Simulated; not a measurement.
# PbLi2Pd4, PBE: a self-consistent calculation at fixed positions

Program: an electronic-structure code (development build), plane waves with its own PAW datasets. The cell is a crystal's, with a point defect. It was generated, and needn't be a real material.

## Input

Lengths are in Å, energies in eV and positions fractional. Keys for the starting density, mixing and convergence are left out.

```yaml
crystal:
  lattice:
    - [-3.253713, 0.028858, 3.351457]
    - [3.184753, -0.030719, 3.282498]
    - [-0.059577, 6.65063, -0.001862]
  atoms:
    - { symbol: Pb, position: [0.512385, 0.539117, 0.51421] }
    - { symbol: Li, position: [0.985532, 0.048082, 0.473109] }
    - { symbol: Li, position: [0.46703, 0.505417, 0.994068] }
    - { symbol: Pd, position: [0.014965, 0.457823, 0.253306] }
    - { symbol: Pd, position: [0.544379, 0.026866, 0.726511] }
    - { symbol: Pd, position: [0.004796, 0.492343, 0.768425] }
    - { symbol: Pd, position: [0.514679, 0.004813, 0.277315] }
kpoints:
  mp_grid: { grid: [4, 4, 3], shift: [0.5, 0.5, 0.0] }
magnetization:
  spin_polarized: false
scf:
  occupations: { method: fermi_dirac }
  lower_state_search: "off"
hamiltonian:
  pseudopotentials: { kind: paw }
  xc: pbe
basis:
  ecutwfc: 420
```

## Result

- Free energy: -40207.4843 eV per cell, -5743.9263 eV per atom (its zero depends on the PAW datasets)
- Energy extrapolated to zero smearing: -40207.4160 eV per cell
- Valence electrons: 92
- k-points at the start of the run: 24
- Spin: not polarised

Electrons near each atom are the smooth valence density's integral over a sphere (radii in Å: Pb 1.40, Li 1.40, Pd 1.40). The spheres may overlap, only waves up to 11 Å⁻¹ are summed, and the values aren't ionic charges.

| Atom | Electrons |
|---|---|
| Pb 1 | 12.16 |
| Li 2 | 2.89 |
| Li 3 | 2.63 |
| Pd 4 | 17.08 |
| Pd 5 | 17.16 |
| Pd 6 | 17.06 |
| Pd 7 | 17.14 |

Long-wave Fourier components of the smooth valence density, as its integral over the cell times exp(-iG·r), in electrons:

| h k l | d, Å | Re | Im |
|---|---|---|---|
| 0 0 1 | 6.650 | -15.6 | 0.69 |
| 1 0 0 | 4.669 | -9.69 | 4.17 |
| 0 1 0 | 4.571 | -9.71 | -5.64 |
| 1 0 1 | 3.844 | 7.34 | -3.02 |
| 1 0 -1 | 3.799 | 14.0 | -1.26 |
| 0 1 -1 | 3.791 | 0.60 | 0.60 |
| 0 1 1 | 3.743 | -2.13 | -2.79 |
| 0 0 2 | 3.325 | -36.7 | 3.34 |
| 1 1 0 | 3.316 | -37.0 | 1.91 |
| 1 -1 0 | 3.218 | -36.7 | 9.96 |
| 1 1 -1 | 2.969 | 0.78 | 0.78 |
| 1 1 1 | 2.967 | -9.59 | 3.36 |
| 1 -1 1 | 2.918 | -1.75 | -2.00 |
| 1 -1 -1 | 2.876 | -6.82 | -1.59 |

This state isn't known to be the ground state.
